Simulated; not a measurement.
# Ga4O6, PBE: a self-consistent calculation at fixed positions

Program: an electronic-structure code (development build), plane waves with its own PAW datasets. The cell is strained, with displaced atoms. It was generated, and needn't be a real material.

## Input

Lengths are in Å, energies in eV and positions fractional. Keys for the starting density, mixing and convergence are left out.

```yaml
crystal:
  lattice:
    - [2.516452, 4.417211, 0.073386]
    - [-2.642677, 4.490087, -0.015981]
    - [-2.52029, 1.550769, 4.442172]
  atoms:
    - { symbol: Ga, position: [0.396134, 0.240311, 0.109758] }
    - { symbol: Ga, position: [0.161804, 0.707538, 0.498173] }
    - { symbol: Ga, position: [0.645761, 0.731184, 0.916549] }
    - { symbol: Ga, position: [0.828884, 0.346044, 0.556451] }
    - { symbol: O, position: [0.544536, 0.220574, 0.726861] }
    - { symbol: O, position: [0.283256, 0.766722, 0.741066] }
    - { symbol: O, position: [0.954525, 0.487042, 0.763377] }
    - { symbol: O, position: [0.444639, 0.823741, 0.240483] }
    - { symbol: O, position: [0.767354, 0.186361, 0.224003] }
    - { symbol: O, position: [0.057629, 0.551109, 0.223608] }
kpoints:
  mp_grid: { grid: [4, 5, 4], shift: [0.5, 0.0, 0.0] }
magnetization:
  spin_polarized: false
scf:
  occupations: { method: fermi_dirac }
  lower_state_search: "off"
hamiltonian:
  pseudopotentials: { kind: paw }
  xc: pbe
basis:
  ecutwfc: 420
```

## Result

- Free energy: -18537.6102 eV per cell, -1853.7610 eV per atom (its zero depends on the PAW datasets)
- Energy extrapolated to zero smearing: -18537.6102 eV per cell
- Valence electrons: 88
- k-points at the start of the run: 40
- Spin: not polarised

Electrons near each atom are the smooth valence density's integral over a sphere (radii in Å: Ga 1.40, O 0.95). The spheres may overlap, only waves up to 11 Å⁻¹ are summed, and the values aren't ionic charges.

| Atom | Electrons |
|---|---|
| Ga 1 | 12.92 |
| Ga 2 | 13.43 |
| Ga 3 | 12.48 |
| Ga 4 | 12.54 |
| O 5 | 5.76 |
| O 6 | 5.83 |
| O 7 | 5.77 |
| O 8 | 5.78 |
| O 9 | 5.72 |
| O 10 | 5.63 |

Long-wave Fourier components of the smooth valence density, as its integral over the cell times exp(-iG·r), in electrons:

| h k l | d, Å | Re | Im |
|---|---|---|---|
| 0 0 1 | 4.475 | -1.71 | 2.11 |
| 0 1 1 | 4.251 | -0.08 | -7.08 |
| 1 0 0 | 4.234 | -4.67 | 1.59 |
| 1 1 0 | 4.208 | -1.42 | 0.33 |
| 0 1 0 | 3.791 | -13.0 | 2.47 |
| 1 1 1 | 3.734 | -13.4 | 2.80 |
| 1 0 -1 | 3.623 | -11.8 | 0.97 |
| 1 0 1 | 2.719 | -22.8 | 4.44 |
| 0 1 2 | 2.664 | -24.1 | 5.52 |
| 1 1 -1 | 2.662 | -27.2 | -1.56 |
| 1 2 1 | 2.605 | 17.3 | -8.36 |
| 1 -1 -1 | 2.578 | 21.4 | 4.02 |
| 2 1 0 | 2.541 | 22.1 | -3.04 |
| 0 1 -1 | 2.333 | 10.4 | 3.85 |

This state isn't known to be the ground state.
